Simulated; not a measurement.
# Ge4Cu4Sm2, PBE +U: a self-consistent calculation at fixed positions

Program: an electronic-structure code (development build), plane waves with its own PAW datasets. The cell is a known structure type with other elements put in, at an estimated volume. It was generated, and needn't be a real material.

## Input

Lengths are in Å, energies in eV and positions fractional. Keys for the starting density, mixing and convergence are left out.

```yaml
crystal:
  lattice:
    - [2.13916556, 3.70514074, 6.84693182]
    - [-2.13916556, 3.70514074, 0.0]
    - [2.13916556, 3.70514074, -6.84693182]
  atoms:
    - { symbol: Ge, position: [0.299375, 0.3334, 0.033925] }
    - { symbol: Ge, position: [0.799375, 0.3334, 0.533925] }
    - { symbol: Ge, position: [0.200625, 0.6666, 0.466075] }
    - { symbol: Ge, position: [0.700625, 0.6666, 0.966075] }
    - { symbol: Cu, position: [0.4878, 0.3334, 0.8455], spin: 1.0 }
    - { symbol: Cu, position: [0.9878, 0.3334, 0.3455], spin: -1.0 }
    - { symbol: Cu, position: [0.0122, 0.6666, 0.6545], spin: 1.0 }
    - { symbol: Cu, position: [0.5122, 0.6666, 0.1545], spin: -1.0 }
    - { symbol: Sm, position: [0.0, 0.0, 0.0], spin: 5.0 }
    - { symbol: Sm, position: [0.5, 0.0, 0.5], spin: -5.0 }
kpoints:
  mp_grid: { grid: [3, 5, 3], shift: [0.0, 0.5, 0.0] }
magnetization:
  spin_polarized: true
scf:
  occupations: { method: gaussian, width: 0.2964 }
hamiltonian:
  pseudopotentials: { kind: paw }
  xc: pbe
  hubbard:
    projectors: all-electron-ortho-atomic
    sites:
      - { species: Cu, l: d, u_eff: 3.91 }
      - { species: Sm, l: f, u_eff: 6.56 }
basis:
  ecutwfc: 420
```

## Result

- Free energy: -60167.4549 eV per cell, -6016.7455 eV per atom (its zero depends on the PAW datasets)
- Energy extrapolated to zero smearing: -60167.3148 eV per cell
- Valence electrons: 164
- k-points at the start of the run: 23
- Spin: collinear
- Total spin moment of the cell: about 0.0 μB

Electrons near each atom are the smooth valence density's integral over a sphere (radii in Å: Ge 1.40, Cu 1.40, Sm 1.40). The spheres may overlap, only waves up to 11 Å⁻¹ are summed, and the values aren't ionic charges. The spin moments are the program's own, from other spheres that don't overlap.

| Atom | Electrons | Spin moment, μB |
|---|---|---|
| Ge 1 | 12.92 | 0.01 |
| Ge 2 | 12.92 | -0.01 |
| Ge 3 | 12.92 | -0.01 |
| Ge 4 | 12.92 | 0.01 |
| Cu 5 | 18.53 | 0.00 |
| Cu 6 | 18.53 | 0.00 |
| Cu 7 | 18.53 | 0.00 |
| Cu 8 | 18.53 | 0.00 |
| Sm 9 | 13.84 | 5.85 |
| Sm 10 | 13.84 | -5.85 |

Long-wave Fourier components of the smooth valence density, as the integral over the cell of the density times exp(-iG·r), in electrons:

| h k l | d, Å | Re | Im |
|---|---|---|---|
| 1 0 -1 | 6.847 | -22.2 | 0.00 |
| 0 1 0 | 3.705 | -32.2 | 0.00 |
| 1 0 1 | 3.705 | -32.1 | 0.00 |
| 1 1 1 | 3.705 | -32.2 | 0.00 |
| 2 0 -2 | 3.424 | -34.1 | 0.00 |
| 1 -1 -1 | 3.259 | 33.7 | 0.00 |
| 0 0 2 | 3.259 | 33.7 | 0.00 |
| 2 0 0 | 3.259 | 45.7 | 0.00 |
| 1 1 -1 | 3.259 | 45.8 | 0.00 |
| 0 1 2 | 3.259 | 45.7 | 0.00 |
| 2 1 0 | 3.259 | 33.7 | 0.00 |
| 1 0 -3 | 2.514 | 76.8 | 0.00 |
| 2 1 -2 | 2.514 | -1.76 | 0.00 |
| 2 -1 -2 | 2.514 | 76.8 | 0.00 |

This state isn't known to be the ground state. An open f shell has many self-consistent states, and a run often ends in a higher one.
